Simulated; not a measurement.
# Ge2Cl6Rb2, r2SCAN: a self-consistent calculation at fixed positions

Program: an electronic-structure code (development build), plane waves with its own PAW datasets. The cell is strained, with displaced atoms. It was generated, and needn't be a real material.

## Input

Lengths are in Å, energies in eV and positions fractional. Keys for the starting density, mixing and convergence are left out.

```yaml
crystal:
  lattice:
    - [8.348906, 0.160863, -0.016573]
    - [0.139779, 7.09459, -0.213509]
    - [-1.717022, -0.204065, 5.507912]
  atoms:
    - { symbol: Ge, position: [0.151754, 0.248093, 0.087531] }
    - { symbol: Ge, position: [0.860544, 0.734751, 0.964235] }
    - { symbol: Cl, position: [0.149476, 0.245459, 0.672279] }
    - { symbol: Cl, position: [0.857137, 0.761297, 0.314112] }
    - { symbol: Cl, position: [0.352771, 0.008911, 0.21999] }
    - { symbol: Cl, position: [0.675124, 0.48709, 0.792443] }
    - { symbol: Cl, position: [0.669094, 0.988096, 0.816898] }
    - { symbol: Cl, position: [0.329339, 0.499429, 0.226686] }
    - { symbol: Rb, position: [0.706545, 0.263526, 0.320372] }
    - { symbol: Rb, position: [0.279586, 0.753345, 0.675023] }
kpoints:
  mp_grid: { grid: [3, 3, 4], shift: [0.5, 0.0, 0.0] }
magnetization:
  spin_polarized: false
scf:
  occupations: { method: fermi_dirac }
  lower_state_search: "off"
hamiltonian:
  pseudopotentials: { kind: paw }
  xc: r2scan
basis:
  ecutwfc: 500
```

## Result

- Free energy: -21677.2709 eV per cell, -2167.7271 eV per atom (its zero depends on the PAW datasets)
- Energy extrapolated to zero smearing: -21677.2709 eV per cell
- Valence electrons: 88
- k-points at the start of the run: 19
- Spin: not polarised

Electrons near each atom are the smooth valence density's integral over a sphere (radii in Å: Ge 1.40, Cl 1.28, Rb 1.40). The spheres may overlap, only waves up to 11 Å⁻¹ are summed, and the values aren't ionic charges.

| Atom | Electrons |
|---|---|
| Ge 1 | 12.71 |
| Ge 2 | 13.10 |
| Cl 3 | 6.21 |
| Cl 4 | 6.39 |
| Cl 5 | 6.23 |
| Cl 6 | 6.24 |
| Cl 7 | 6.22 |
| Cl 8 | 6.24 |
| Rb 9 | 7.45 |
| Rb 10 | 7.44 |

Long-wave Fourier components of the smooth valence density, as its integral over the cell times exp(-iG·r), in electrons:

| h k l | d, Å | Re | Im |
|---|---|---|---|
| 1 0 0 | 7.965 | 7.09 | -0.36 |
| 0 1 0 | 7.081 | -0.90 | -0.51 |
| 0 0 1 | 5.497 | 17.0 | -4.28 |
| 1 1 0 | 5.342 | -16.3 | 0.52 |
| 1 0 -1 | 5.327 | 15.3 | 3.72 |
| 1 -1 0 | 5.243 | 14.0 | -2.76 |
| 0 1 -1 | 4.476 | 10.2 | 1.83 |
| 1 1 -1 | 4.412 | -23.4 | -1.93 |
| 0 1 1 | 4.219 | -10.0 | 1.43 |
| 1 -1 -1 | 4.117 | 18.0 | 1.39 |
| 1 0 1 | 4.001 | 2.64 | 2.05 |
| 2 0 0 | 3.982 | -27.0 | 0.32 |
| 2 0 -1 | 3.809 | -13.1 | 1.41 |
| 0 2 0 | 3.540 | -22.0 | 0.05 |

This state isn't known to be the ground state.
